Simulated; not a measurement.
# Bi2Zn2S8Li4, revPBE: a self-consistent calculation at fixed positions

Program: an electronic-structure code (development build), plane waves with its own PAW datasets. The cell is a known structure type with other elements put in, at an estimated volume, with no exact symmetry. It was generated, and needn't be a real material.

## Input

Lengths are in Å, energies in eV and positions fractional. Keys for the starting density, mixing and convergence are left out.

```yaml
crystal:
  lattice:
    - [6.51006088, -0.02566733, -0.02457425]
    - [-0.0269556, 6.79215724, -0.01208092]
    - [-0.13120146, -0.01410192, 8.22582393]
  atoms:
    - { symbol: Bi, position: [0.799383, 0.344575, 0.029872] }
    - { symbol: Bi, position: [0.332186, 0.671652, 0.547408] }
    - { symbol: Zn, position: [0.341297, 0.180749, 0.761518] }
    - { symbol: Zn, position: [0.817723, 0.840459, 0.254063] }
    - { symbol: S, position: [0.151726, 0.32853, 0.029912] }
    - { symbol: S, position: [0.687443, 0.673435, 0.504006] }
    - { symbol: S, position: [0.67846, 0.157942, 0.772491] }
    - { symbol: S, position: [0.179379, 0.812554, 0.286679] }
    - { symbol: S, position: [0.699399, 0.658124, 0.025199] }
    - { symbol: S, position: [0.212081, 0.357622, 0.525578] }
    - { symbol: S, position: [0.699601, 0.161945, 0.254006] }
    - { symbol: S, position: [0.189682, 0.825419, 0.745889] }
    - { symbol: Li, position: [0.311375, 0.167171, 0.277473] }
    - { symbol: Li, position: [0.784914, 0.818168, 0.783947] }
    - { symbol: Li, position: [0.298494, 0.677805, 0.002521] }
    - { symbol: Li, position: [0.818349, 0.32965, 0.50965] }
kpoints:
  mp_grid: { grid: [3, 3, 3], shift: [0.5, 0.0, 0.0] }
magnetization:
  spin_polarized: false
scf:
  occupations: { method: fermi_dirac }
  lower_state_search: "off"
hamiltonian:
  pseudopotentials: { kind: paw }
  xc: revpbe
basis:
  ecutwfc: 420
```

## Result

- Free energy: -39525.0006 eV per cell, -2470.3125 eV per atom (its zero depends on the PAW datasets)
- Energy extrapolated to zero smearing: -39524.8865 eV per cell
- Valence electrons: 114
- k-points at the start of the run: 14
- Spin: not polarised

Electrons near each atom are the smooth valence density's integral over a sphere (radii in Å: Bi 1.40, Zn 1.40, S 1.32, Li 1.40). The spheres may overlap, only waves up to 11 Å⁻¹ are summed, and the values aren't ionic charges.

| Atom | Electrons |
|---|---|
| Bi 1 | 13.27 |
| Bi 2 | 13.32 |
| Zn 3 | 11.19 |
| Zn 4 | 11.29 |
| S 5 | 5.45 |
| S 6 | 5.44 |
| S 7 | 5.42 |
| S 8 | 5.35 |
| S 9 | 5.60 |
| S 10 | 5.52 |
| S 11 | 5.51 |
| S 12 | 5.60 |
| Li 13 | 2.65 |
| Li 14 | 2.77 |
| Li 15 | 2.61 |
| Li 16 | 2.63 |

Long-wave Fourier components of the smooth valence density, as its integral over the cell times exp(-iG·r), in electrons:

| h k l | d, Å | Re | Im |
|---|---|---|---|
| 0 0 1 | 8.225 | 0.16 | 0.66 |
| 0 1 0 | 6.792 | -3.70 | 1.06 |
| 1 0 0 | 6.509 | -3.00 | 2.41 |
| 0 1 -1 | 5.247 | -10.4 | -16.4 |
| 0 1 1 | 5.228 | 8.95 | -18.6 |
| 1 0 -1 | 5.154 | -11.3 | 30.0 |
| 1 0 1 | 5.056 | 27.4 | 6.54 |
| 1 -1 0 | 4.718 | -2.75 | 0.21 |
| 1 1 0 | 4.681 | 1.86 | 2.00 |
| 1 -1 -1 | 4.114 | -9.09 | -4.92 |
| 0 0 2 | 4.113 | -1.06 | -7.58 |
| 1 1 -1 | 4.098 | -7.66 | -5.14 |
| 1 -1 1 | 4.072 | 0.78 | -13.1 |
| 1 1 1 | 4.039 | -0.99 | -9.12 |

This state isn't known to be the ground state.
